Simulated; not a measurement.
# Ga2P2, r2SCAN: a self-consistent calculation at fixed positions

Program: an electronic-structure code (development build), plane waves with its own PAW datasets. The cell is strained, with displaced atoms. It was generated, and needn't be a real material.

## Input

Lengths are in Å, energies in eV and positions fractional. Keys for the starting density, mixing and convergence are left out.

```yaml
crystal:
  lattice:
    - [-2.67718, 5.517311, 2.669802]
    - [2.774112, -0.004093, 2.774919]
    - [2.759266, 2.794323, 0.010753]
  atoms:
    - { symbol: Ga, position: [0.976604, 0.973337, 0.033141] }
    - { symbol: Ga, position: [0.44003, 0.512227, 0.988665] }
    - { symbol: P, position: [0.102015, 0.376715, 0.226307] }
    - { symbol: P, position: [0.582243, 0.892332, 0.270453] }
kpoints:
  mp_grid: { grid: [3, 5, 6], shift: [0.0, 0.5, 0.0] }
magnetization:
  spin_polarized: false
scf:
  occupations: { method: methfessel_paxton, width: 0.0219 }
  lower_state_search: "off"
hamiltonian:
  pseudopotentials: { kind: paw }
  xc: r2scan
basis:
  ecutwfc: 500
```

## Result

- Free energy: -9100.2742 eV per cell, -2275.0685 eV per atom (its zero depends on the PAW datasets)
- Energy extrapolated to zero smearing: -9100.2742 eV per cell
- Valence electrons: 36
- k-points at the start of the run: 46
- Spin: not polarised

Electrons near each atom are the smooth valence density's integral over a sphere (radii in Å: Ga 1.40, P 1.39). The spheres may overlap, only waves up to 11 Å⁻¹ are summed, and the values aren't ionic charges.

| Atom | Electrons |
|---|---|
| Ga 1 | 12.16 |
| Ga 2 | 12.42 |
| P 3 | 4.84 |
| P 4 | 4.59 |

Long-wave Fourier components of the smooth valence density, as its integral over the cell times exp(-iG·r), in electrons:

| h k l | d, Å | Re | Im |
|---|---|---|---|
| 1 0 0 | 6.254 | 0.37 | -2.98 |
| 1 0 1 | 3.360 | 1.21 | -4.90 |
| 0 1 0 | 3.343 | -0.01 | 2.14 |
| 0 1 1 | 3.338 | -0.66 | -0.85 |
| 1 -1 0 | 3.208 | 16.7 | 7.96 |
| 1 1 1 | 3.202 | 17.4 | 8.47 |
| 0 0 1 | 3.184 | 18.5 | -5.33 |
| 2 0 0 | 3.127 | 17.2 | 5.41 |
| 2 0 1 | 2.777 | 11.8 | 5.91 |
| 1 1 0 | 2.743 | 13.6 | 4.80 |
| 1 -1 -1 | 2.742 | 13.8 | 4.14 |
| 2 -1 0 | 2.532 | 3.02 | -5.14 |
| 2 1 1 | 2.527 | 1.86 | -3.44 |
| 1 0 -1 | 2.501 | 0.29 | 0.14 |

This state isn't known to be the ground state.
